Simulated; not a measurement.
# Sr2ZnN2, r2SCAN: a self-consistent calculation at fixed positions

Program: an electronic-structure code (development build), plane waves with its own PAW datasets. The cell is strained, with displaced atoms. It was generated, and needn't be a real material.

## Input

Lengths are in Å, energies in eV and positions fractional. Keys for the starting density, mixing and convergence are left out.

```yaml
crystal:
  lattice:
    - [0.035407, 3.848742, 0.053681]
    - [3.825702, 0.035407, 0.016339]
    - [1.903156, 1.852057, -6.074974]
  atoms:
    - { symbol: Sr, position: [0.325408, 0.286515, 0.336912] }
    - { symbol: Sr, position: [0.741694, 0.637066, 0.681827] }
    - { symbol: Zn, position: [0.00078, 0.009222, 0.010321] }
    - { symbol: "N", position: [0.113849, 0.129651, 0.705496] }
    - { symbol: "N", position: [0.868635, 0.824773, 0.280982] }
kpoints:
  mp_grid: { grid: [5, 5, 3], shift: [0.5, 0.0, 0.0] }
magnetization:
  spin_polarized: false
scf:
  occupations: { method: fermi_dirac }
  lower_state_search: "off"
hamiltonian:
  pseudopotentials: { kind: paw }
  xc: r2scan
basis:
  ecutwfc: 500
```

## Result

- Free energy: -11208.2462 eV per cell, -2241.6492 eV per atom (its zero depends on the PAW datasets)
- Energy extrapolated to zero smearing: -11208.2462 eV per cell
- Valence electrons: 42
- k-points at the start of the run: 38
- Spin: not polarised

Electrons near each atom are the smooth valence density's integral over a sphere (radii in Å: Sr 1.40, Zn 1.40, N 1.02). The spheres may overlap, only waves up to 11 Å⁻¹ are summed, and the values aren't ionic charges.

| Atom | Electrons |
|---|---|
| Sr 1 | 8.22 |
| Sr 2 | 8.24 |
| Zn 3 | 12.40 |
| N 4 | 4.89 |
| N 5 | 4.97 |

Long-wave Fourier components of the smooth valence density, as the integral over the cell of the density times exp(-iG·r), in electrons:

| h k l | d, Å | Re | Im |
|---|---|---|---|
| 0 0 1 | 6.108 | 1.01 | -0.34 |
| 1 0 0 | 3.700 | 12.3 | 0.91 |
| 0 1 0 | 3.659 | 8.90 | -1.12 |
| 0 1 1 | 3.642 | 8.02 | -1.30 |
| 1 0 1 | 3.640 | 5.32 | 2.00 |
| 0 0 2 | 3.054 | -3.63 | -1.08 |
| 1 0 -1 | 2.837 | 10.9 | -0.87 |
| 0 1 -1 | 2.800 | 10.1 | 1.95 |
| 0 1 2 | 2.776 | 10.6 | -1.79 |
| 1 0 2 | 2.757 | 9.25 | -4.50 |
| 1 1 1 | 2.738 | 22.0 | 0.31 |
| 1 -1 0 | 2.688 | 21.2 | -3.53 |
| 1 1 0 | 2.523 | 1.09 | -0.83 |
| 1 1 2 | 2.474 | 4.50 | -1.85 |

This state isn't known to be the ground state.
